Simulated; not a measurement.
# ZrF6Cs2, PBE0: a self-consistent calculation at fixed positions

Program: an electronic-structure code (development build), plane waves with its own PAW datasets. The cell matches entry 1534287 of the Crystallography Open Database, at 1.024 times its volume per atom.

## Input

Lengths are in Å, energies in eV and positions fractional. Keys for the starting density, mixing and convergence are left out.

```yaml
crystal:
  lattice:
    - [3.230833, 5.595964, 0.0]
    - [-3.230833, 5.595964, 0.0]
    - [0.0, 0.0, 5.050382]
  atoms:
    - { symbol: Zr, position: [0.0, 0.0, 0.0] }
    - { symbol: F, position: [0.16, 0.68, 0.198] }
    - { symbol: F, position: [0.16, 0.16, 0.198] }
    - { symbol: F, position: [0.68, 0.16, 0.198] }
    - { symbol: F, position: [0.84, 0.32, 0.802] }
    - { symbol: F, position: [0.32, 0.84, 0.802] }
    - { symbol: F, position: [0.84, 0.84, 0.802] }
    - { symbol: Cs, position: [0.3333, 0.3334, 0.692] }
    - { symbol: Cs, position: [0.6667, 0.6666, 0.308] }
kpoints:
  mp_grid: { grid: [2, 2, 2], shift: [0, 0, 0] }
magnetization:
  spin_polarized: false
scf:
  occupations: { method: fermi_dirac }
hamiltonian:
  pseudopotentials: { kind: paw }
  xc: pbe0
basis:
  ecutwfc: 420
```

## Result

The hybrid ran on the mesh above. Its free energy and density were then corrected to a 3×3×4 mesh, by adding the change that a PBE run showed between the two meshes.

- Free energy: -20399.1248 eV per cell, -2266.5694 eV per atom (its zero depends on the PAW datasets)
- Valence electrons: 72
- k-points at the start of the run: 6
- Spin: not polarised

Electrons near each atom are the smooth valence density's integral over a sphere (radii in Å: Zr 1.40, F 0.96, Cs 1.40). The spheres may overlap, only waves up to 11 Å⁻¹ are summed, and the values aren't ionic charges.

| Atom | Electrons |
|---|---|
| Zr 1 | 10.21 |
| F 2 | 6.75 |
| F 3 | 6.75 |
| F 4 | 6.75 |
| F 5 | 6.75 |
| F 6 | 6.75 |
| F 7 | 6.75 |
| Cs 8 | 6.70 |
| Cs 9 | 6.70 |

Long-wave Fourier components of the smooth valence density, as its integral over the cell times exp(-iG·r), in electrons:

| h k l | d, Å | Re | Im |
|---|---|---|---|
| 0 1 0 | 5.596 | 11.3 | 0.00 |
| 1 0 0 | 5.596 | 11.3 | 0.00 |
| 1 1 0 | 5.596 | 11.3 | 0.00 |
| 0 0 1 | 5.050 | 17.1 | 0.00 |
| 0 1 1 | 3.749 | 9.07 | 0.00 |
| 0 1 -1 | 3.749 | 13.2 | 0.00 |
| 1 0 1 | 3.749 | 9.07 | 0.00 |
| 1 0 -1 | 3.749 | 13.2 | 0.00 |
| 1 1 1 | 3.749 | 13.2 | 0.00 |
| 1 1 -1 | 3.749 | 9.07 | 0.00 |
| 1 -1 0 | 3.231 | 1.71 | 0.00 |
| 1 2 0 | 3.231 | 1.71 | 0.00 |
| 2 1 0 | 3.231 | 1.71 | 0.00 |
| 0 2 0 | 2.798 | -13.2 | 0.00 |

This state isn't known to be the ground state.
